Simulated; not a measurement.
# CoGe, PBEsol: a self-consistent calculation at fixed positions

Program: an electronic-structure code (development build), plane waves with its own PAW datasets. The cell is a known structure type with other elements put in, at an estimated volume. It was generated, and needn't be a real material.

## Input

Lengths are in Å, energies in eV and positions fractional. Keys for the starting density, mixing and convergence are left out.

```yaml
crystal:
  lattice:
    - [3.039096, 0.0, 0.0]
    - [0.0, 3.039096, 0.0]
    - [0.0, 0.0, 3.039096]
  atoms:
    - { symbol: Co, position: [0.5, 0.5, 0.5] }
    - { symbol: Ge, position: [0.0, 0.0, 0.0] }
kpoints:
  mp_grid: { grid: [6, 6, 6], shift: [0.0, 0.0, 0.0] }
magnetization:
  spin_polarized: false
scf:
  occupations: { method: fermi_dirac }
  lower_state_search: "off"
hamiltonian:
  pseudopotentials: { kind: paw }
  xc: pbesol
basis:
  ecutwfc: 420
```

## Result

- Free energy: -9346.3675 eV per cell, -4673.1838 eV per atom (its zero depends on the PAW datasets)
- Energy extrapolated to zero smearing: -9346.3213 eV per cell
- Valence electrons: 31
- k-points at the start of the run: 20
- Spin: not polarised

Electrons near each atom are the smooth valence density's integral over a sphere (radii in Å: Co 1.39, Ge 1.40). The spheres may overlap, only waves up to 11 Å⁻¹ are summed, and the values aren't ionic charges.

| Atom | Electrons |
|---|---|
| Co 1 | 16.69 |
| Ge 2 | 13.02 |

Long-wave Fourier components of the smooth valence density, as its integral over the cell times exp(-iG·r), in electrons:

| h k l | d, Å | Re | Im |
|---|---|---|---|
| 0 0 1 | 3.039 | -2.99 | 0.00 |
| 0 1 0 | 3.039 | -2.99 | 0.00 |
| 1 0 0 | 3.039 | -2.99 | 0.00 |
| 0 1 1 | 2.149 | 17.8 | 0.00 |
| 0 1 -1 | 2.149 | 17.8 | 0.00 |
| 1 0 1 | 2.149 | 17.8 | 0.00 |
| 1 0 -1 | 2.149 | 17.8 | 0.00 |
| 1 1 0 | 2.149 | 17.8 | 0.00 |
| 1 -1 0 | 2.149 | 17.8 | 0.00 |
| 1 1 1 | 1.755 | -1.95 | 0.00 |
| 1 1 -1 | 1.755 | -1.95 | 0.00 |
| 1 -1 1 | 1.755 | -1.95 | 0.00 |
| 1 -1 -1 | 1.755 | -1.95 | 0.00 |
| 0 0 2 | 1.520 | 12.9 | 0.00 |

This state isn't known to be the ground state.
